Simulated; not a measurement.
# TmSe2Na, PBEsol with spin-orbit coupling: a self-consistent calculation at fixed positions

Program: an electronic-structure code (development build), plane waves with its own PAW datasets. The cell is a known structure type with other elements put in, at an estimated volume. It was generated, and needn't be a real material.

## Input

Lengths are in Å, energies in eV and positions fractional. Keys for the starting density, mixing and convergence are left out.

```yaml
crystal:
  lattice:
    - [4.076107, 0.0, 0.0]
    - [-2.038053, 3.530013, 0.0]
    - [-2.038053, 1.176668, 6.858704]
  atoms:
    - { symbol: Tm, position: [0.0, 0.0, 0.0], spin: 2, spin_axis: [1.0, 0.0, 0.0] }
    - { symbol: Se, position: [0.25731, 0.74269, 0.77193] }
    - { symbol: Se, position: [0.74269, 0.25731, 0.22807] }
    - { symbol: Na, position: [0.5, 0.5, 0.5] }
kpoints:
  mp_grid: { grid: [5, 5, 3], shift: [0.0, 0.0, 0.0] }
magnetization:
  noncollinear: true
  spin_orbit: true
scf:
  occupations: { method: methfessel_paxton, width: 0.0162 }
hamiltonian:
  pseudopotentials: { kind: paw_fr }
  xc: pbesol
basis:
  ecutwfc: 420
```

## Result

- Free energy: -25141.1777 eV per cell, -6285.2944 eV per atom (its zero depends on the PAW datasets)
- Energy extrapolated to zero smearing: -25141.1777 eV per cell
- Valence electrons: 64
- k-points at the start of the run: 38
- Spin: spinor wavefunctions
- Total spin moment of the cell: about (0.8, -0.5, -1.1) μB

Electrons near each atom are the smooth valence density's integral over a sphere (radii in Å: Tm 1.40, Se 1.40, Na 1.40). The spheres may overlap, only waves up to 11 Å⁻¹ are summed, and the values aren't ionic charges. The spin moments are the program's own, under a smooth weight round each atom that overlaps its neighbours', so an atom can show some of a neighbour's spin and they needn't add up to the total.

| Atom | Electrons | Spin moment (x, y, z), μB |
|---|---|---|
| Tm 1 | 20.76 | 0.67, -0.41, -0.97 |
| Se 2 | 15.08 | 0.02, -0.01, -0.03 |
| Se 3 | 15.08 | 0.02, -0.01, -0.03 |
| Na 4 | 8.27 | 0.00, 0.00, 0.00 |

Long-wave Fourier components of the smooth valence density, as its integral over the cell times exp(-iG·r), in electrons:

| h k l | d, Å | Re | Im |
|---|---|---|---|
| 0 0 1 | 6.859 | 16.7 | 0.00 |
| 0 1 0 | 3.479 | 8.78 | 0.00 |
| 1 -1 -1 | 3.479 | 8.78 | 0.00 |
| 1 0 0 | 3.479 | 8.78 | 0.00 |
| 0 0 2 | 3.429 | 1.01 | 0.00 |
| 1 -1 0 | 3.339 | 0.25 | 0.00 |
| 1 0 -1 | 3.339 | 0.24 | 0.00 |
| 0 1 1 | 3.339 | 0.24 | 0.00 |
| 0 1 -1 | 2.911 | 43.0 | 0.00 |
| 1 -1 -2 | 2.911 | 43.0 | 0.00 |
| 1 0 1 | 2.911 | 43.0 | 0.00 |
| 1 -1 1 | 2.679 | 3.67 | 0.00 |
| 1 0 -2 | 2.679 | 3.67 | 0.00 |
| 0 1 2 | 2.679 | 3.67 | 0.00 |

This state isn't known to be the ground state. An open f shell has many self-consistent states, and a run often ends in a higher one.
